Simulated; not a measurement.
# Mg2Se2O6B2, r2SCAN: a self-consistent calculation at fixed positions

Program: an electronic-structure code (development build), plane waves with its own PAW datasets. The cell is a known structure type with other elements put in, at an estimated volume. It was generated, and needn't be a real material.

## Input

Lengths are in Å, energies in eV and positions fractional. Keys for the starting density, mixing and convergence are left out.

```yaml
crystal:
  lattice:
    - [5.133666, 0.0, 0.0]
    - [2.566833, -4.506144, 0.0]
    - [0.953486, 0.0, -5.580354]
  atoms:
    - { symbol: Mg, position: [0.0, 0.0, 0.0] }
    - { symbol: Mg, position: [0.0, 0.0, 0.5] }
    - { symbol: Se, position: [0.336, 0.328, 0.75] }
    - { symbol: Se, position: [0.664, 0.672, 0.25] }
    - { symbol: O, position: [0.81533, 0.82252, 0.79396] }
    - { symbol: O, position: [0.36215, 0.82252, 0.70604] }
    - { symbol: O, position: [0.18467, 0.17748, 0.20604] }
    - { symbol: O, position: [0.63785, 0.17748, 0.29396] }
    - { symbol: O, position: [0.8206, 0.3588, 0.75] }
    - { symbol: O, position: [0.1794, 0.6412, 0.25] }
    - { symbol: B, position: [0.6698, 0.6604, 0.75] }
    - { symbol: B, position: [0.3302, 0.3396, 0.25] }
kpoints:
  mp_grid: { grid: [4, 4, 3], shift: [0.0, 0.5, 0.5] }
magnetization:
  spin_polarized: false
scf:
  occupations: { method: methfessel_paxton, width: 0.0576 }
  lower_state_search: "off"
hamiltonian:
  pseudopotentials: { kind: paw }
  xc: r2scan
basis:
  ecutwfc: 500
```

## Result

- Free energy: -18537.2907 eV per cell, -1544.7742 eV per atom (its zero depends on the PAW datasets)
- Energy extrapolated to zero smearing: -18537.2905 eV per cell
- Valence electrons: 94
- k-points at the start of the run: 16
- Spin: not polarised

Electrons near each atom are the smooth valence density's integral over a sphere (radii in Å: Mg 1.40, Se 1.40, O 0.95, B 1.15). The spheres may overlap, only waves up to 11 Å⁻¹ are summed, and the values aren't ionic charges.

| Atom | Electrons |
|---|---|
| Mg 1 | 9.34 |
| Mg 2 | 9.34 |
| Se 3 | 14.65 |
| Se 4 | 14.65 |
| O 5 | 5.83 |
| O 6 | 5.83 |
| O 7 | 5.83 |
| O 8 | 5.83 |
| O 9 | 5.88 |
| O 10 | 5.88 |
| B 11 | 4.95 |
| B 12 | 4.95 |

Long-wave Fourier components of the smooth valence density, as its integral over the cell times exp(-iG·r), in electrons:

| h k l | d, Å | Re | Im |
|---|---|---|---|
| 0 1 0 | 4.506 | 4.61 | 0.00 |
| 1 0 0 | 4.412 | 2.93 | 0.00 |
| 1 1 0 | 4.412 | 2.93 | 0.00 |
| 1 0 1 | 3.739 | 10.5 | 0.00 |
| 1 1 1 | 3.739 | -10.5 | 0.00 |
| 0 1 1 | 3.506 | 9.08 | 0.00 |
| 0 1 -1 | 3.506 | -9.08 | 0.00 |
| 1 0 -1 | 3.237 | -4.62 | 0.00 |
| 1 1 -1 | 3.237 | 4.62 | 0.00 |
| 0 0 2 | 2.790 | -31.7 | 0.00 |
| 1 2 0 | 2.583 | 26.8 | 0.00 |
| 1 -1 0 | 2.583 | 26.8 | 0.00 |
| 1 0 2 | 2.532 | 14.9 | 0.00 |
| 1 1 2 | 2.532 | 14.9 | 0.00 |

This state isn't known to be the ground state.
